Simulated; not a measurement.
# Nd2Ge6Cr2, r2SCAN: a self-consistent calculation at fixed positions

Program: an electronic-structure code (development build), plane waves with its own PAW datasets. The cell is disordered. It was generated, and needn't be a real material.

## Input

Lengths are in Å, energies in eV and positions fractional. Keys for the starting density, mixing and convergence are left out.

```yaml
crystal:
  lattice:
    - [6.493392, -0.110549, 0.342942]
    - [0.074568, 5.855084, -0.282072]
    - [0.116905, 0.411303, 4.967949]
  atoms:
    - { symbol: Nd, position: [0.080629, 0.294342, 0.953901] }
    - { symbol: Nd, position: [0.610726, 0.451574, 0.794871] }
    - { symbol: Ge, position: [0.922732, 0.583869, 0.374363] }
    - { symbol: Ge, position: [0.67847, 0.201015, 0.290882] }
    - { symbol: Ge, position: [0.171741, 0.832287, 0.128123] }
    - { symbol: Ge, position: [0.218385, 0.117408, 0.449315] }
    - { symbol: Ge, position: [0.552974, 0.855413, 0.110376] }
    - { symbol: Ge, position: [0.48494, 0.910281, 0.646227] }
    - { symbol: Cr, position: [0.870396, 0.953118, 0.611015] }
    - { symbol: Cr, position: [0.366753, 0.50628, 0.31897] }
kpoints:
  mp_grid: { grid: [3, 3, 4], shift: [0.0, 0.5, 0.0] }
magnetization:
  spin_polarized: false
scf:
  occupations: { method: fermi_dirac, width: 0.0441 }
  lower_state_search: standard
hamiltonian:
  pseudopotentials: { kind: paw }
  xc: r2scan
basis:
  ecutwfc: 500
```

## Result

- Free energy: -47263.6567 eV per cell, -4726.3657 eV per atom (its zero depends on the PAW datasets)
- Energy extrapolated to zero smearing: -47263.5716 eV per cell
- Valence electrons: 140
- k-points at the start of the run: 19
- Spin: not polarised

Electrons near each atom are the smooth valence density's integral over a sphere (radii in Å: Nd 1.40, Ge 1.40, Cr 1.40). The spheres may overlap, only waves up to 11 Å⁻¹ are summed, and the values aren't ionic charges.

| Atom | Electrons |
|---|---|
| Nd 1 | 11.65 |
| Nd 2 | 11.67 |
| Ge 3 | 13.08 |
| Ge 4 | 13.23 |
| Ge 5 | 13.26 |
| Ge 6 | 13.37 |
| Ge 7 | 13.25 |
| Ge 8 | 13.27 |
| Cr 9 | 13.31 |
| Cr 10 | 13.42 |

Long-wave Fourier components of the smooth valence density, as its integral over the cell times exp(-iG·r), in electrons:

| h k l | d, Å | Re | Im |
|---|---|---|---|
| 1 0 0 | 6.485 | -8.96 | -1.72 |
| 0 1 0 | 5.859 | 12.3 | 3.38 |
| 0 0 1 | 4.969 | -14.1 | -21.1 |
| 1 -1 0 | 4.368 | -3.75 | 3.85 |
| 1 1 0 | 4.327 | -1.09 | -6.95 |
| 1 0 1 | 4.095 | -13.6 | -6.21 |
| 0 1 1 | 3.857 | -4.19 | 12.6 |
| 1 0 -1 | 3.809 | 7.61 | -2.78 |
| 0 1 -1 | 3.725 | -8.45 | -3.78 |
| 1 1 1 | 3.394 | 17.2 | -15.3 |
| 1 -1 1 | 3.321 | -14.4 | 22.9 |
| 2 0 0 | 3.243 | 5.79 | -9.81 |
| 1 -1 -1 | 3.242 | -3.29 | -4.90 |
| 1 1 -1 | 3.147 | -3.94 | -4.57 |

This state isn't known to be the ground state.
